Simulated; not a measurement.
# Tl4C4, LDA: a self-consistent calculation at fixed positions

Program: an electronic-structure code (development build), plane waves with its own PAW datasets. The cell is a known structure type with other elements put in, then strained and with its atoms displaced. It was generated, and needn't be a real material.

## Input

Lengths are in Å, energies in eV and positions fractional. Keys for the starting density, mixing and convergence are left out.

```yaml
crystal:
  lattice:
    - [-3.58217, 3.472528, 3.013541]
    - [3.629116, -3.546536, 3.152695]
    - [3.424705, 3.389071, -3.098685]
  atoms:
    - { symbol: Tl, position: [0.319741, 0.326298, 0.014934] }
    - { symbol: Tl, position: [0.699725, 0.671992, 0.926802] }
    - { symbol: Tl, position: [0.718971, 0.175095, 0.436142] }
    - { symbol: Tl, position: [0.238564, 0.731349, 0.424242] }
    - { symbol: C, position: [0.702625, 0.194401, 0.866547] }
    - { symbol: C, position: [0.198726, 0.337828, 0.570042] }
    - { symbol: C, position: [0.320831, 0.843141, 0.155483] }
    - { symbol: C, position: [0.807731, 0.672225, 0.467437] }
kpoints:
  mp_grid: { grid: [4, 4, 4], shift: [0.5, 0.0, 0.5] }
magnetization:
  spin_polarized: false
scf:
  occupations: { method: fermi_dirac }
  lower_state_search: "off"
hamiltonian:
  pseudopotentials: { kind: paw }
  xc: lda
basis:
  ecutwfc: 420
```

## Result

- Free energy: -45535.4142 eV per cell, -5691.9268 eV per atom (its zero depends on the PAW datasets)
- Energy extrapolated to zero smearing: -45535.3031 eV per cell
- Valence electrons: 68
- k-points at the start of the run: 32
- Spin: not polarised

Electrons near each atom are the smooth valence density's integral over a sphere (radii in Å: Tl 1.40, C 1.06). The spheres may overlap, only waves up to 11 Å⁻¹ are summed, and the values aren't ionic charges.

| Atom | Electrons |
|---|---|
| Tl 1 | 11.34 |
| Tl 2 | 11.33 |
| Tl 3 | 11.65 |
| Tl 4 | 11.60 |
| C 5 | 3.13 |
| C 6 | 3.29 |
| C 7 | 3.71 |
| C 8 | 3.14 |

Long-wave Fourier components of the smooth valence density, as its integral over the cell times exp(-iG·r), in electrons:

| h k l | d, Å | Re | Im |
|---|---|---|---|
| 1 -1 0 | 5.028 | -2.02 | 1.61 |
| 0 0 1 | 4.807 | -1.21 | -4.46 |
| 0 1 0 | 4.673 | -6.07 | 0.76 |
| 0 1 -1 | 4.639 | -9.40 | 1.63 |
| 1 0 -1 | 4.607 | -0.70 | -0.55 |
| 1 0 0 | 4.530 | -8.29 | 0.29 |
| 1 -1 -1 | 3.524 | 22.7 | -13.3 |
| 1 -1 1 | 3.428 | 22.1 | 6.57 |
| 1 1 -1 | 3.082 | -15.8 | 2.69 |
| 1 -2 0 | 2.864 | -17.1 | 1.76 |
| 1 -2 1 | 2.829 | 5.15 | -0.55 |
| 2 -1 -1 | 2.808 | -6.26 | -0.53 |
| 2 -1 0 | 2.765 | 0.83 | 0.49 |
| 0 1 1 | 2.756 | -2.92 | -3.87 |

This state isn't known to be the ground state.
